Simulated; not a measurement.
# Cr6In2, PBE: a self-consistent calculation at fixed positions

Program: an electronic-structure code (development build), plane waves with its own PAW datasets. The cell is a known structure type with other elements put in, then strained and with its atoms displaced. It was generated, and needn't be a real material.

## Input

Lengths are in Å, energies in eV and positions fractional. Keys for the starting density, mixing and convergence are left out.

```yaml
crystal:
  lattice:
    - [5.650314, 0.060163, -0.002174]
    - [-2.773054, 5.006698, 0.019097]
    - [-0.001755, 0.016787, 4.540621]
  atoms:
    - { symbol: Cr, position: [0.857542, 0.16343, 0.245113] }
    - { symbol: Cr, position: [0.706112, 0.874102, 0.792167] }
    - { symbol: Cr, position: [0.845268, 0.736168, 0.27549] }
    - { symbol: Cr, position: [0.148105, 0.837365, 0.738913] }
    - { symbol: Cr, position: [0.291385, 0.163165, 0.289758] }
    - { symbol: Cr, position: [0.141068, 0.358281, 0.72937] }
    - { symbol: In, position: [0.332585, 0.634958, 0.198851] }
    - { symbol: In, position: [0.70525, 0.368521, 0.714841] }
kpoints:
  mp_grid: { grid: [4, 4, 4], shift: [0.5, 0.0, 0.5] }
magnetization:
  spin_polarized: false
scf:
  occupations: { method: fermi_dirac }
  lower_state_search: "off"
hamiltonian:
  pseudopotentials: { kind: paw }
  xc: pbe
basis:
  ecutwfc: 420
```

## Result

- Free energy: -31456.5883 eV per cell, -3932.0735 eV per atom (its zero depends on the PAW datasets)
- Energy extrapolated to zero smearing: -31456.4401 eV per cell
- Valence electrons: 110
- k-points at the start of the run: 32
- Spin: not polarised

Electrons near each atom are the smooth valence density's integral over a sphere (radii in Å: Cr 1.40, In 1.40). The spheres may overlap, only waves up to 11 Å⁻¹ are summed, and the values aren't ionic charges.

| Atom | Electrons |
|---|---|
| Cr 1 | 13.46 |
| Cr 2 | 13.36 |
| Cr 3 | 13.45 |
| Cr 4 | 13.28 |
| Cr 5 | 13.33 |
| Cr 6 | 13.45 |
| In 7 | 11.80 |
| In 8 | 11.75 |

Long-wave Fourier components of the smooth valence density, as its integral over the cell times exp(-iG·r), in electrons:

| h k l | d, Å | Re | Im |
|---|---|---|---|
| 0 1 0 | 5.036 | 4.53 | 1.03 |
| 1 0 0 | 4.972 | 14.6 | 1.25 |
| 1 -1 0 | 4.884 | 8.55 | 6.99 |
| 0 0 1 | 4.540 | -2.67 | 0.28 |
| 0 1 1 | 3.385 | -2.02 | 1.93 |
| 0 1 -1 | 3.360 | 3.64 | 9.87 |
| 1 0 1 | 3.357 | -4.45 | 3.40 |
| 1 0 -1 | 3.348 | -1.24 | -0.51 |
| 1 -1 -1 | 3.333 | -3.35 | 18.4 |
| 1 -1 1 | 3.318 | -0.05 | -0.78 |
| 1 1 0 | 2.913 | -1.90 | 4.17 |
| 1 -2 0 | 2.860 | -0.75 | -7.40 |
| 2 -1 0 | 2.825 | -3.16 | 1.91 |
| 0 2 0 | 2.518 | -22.5 | 7.65 |

This state isn't known to be the ground state.
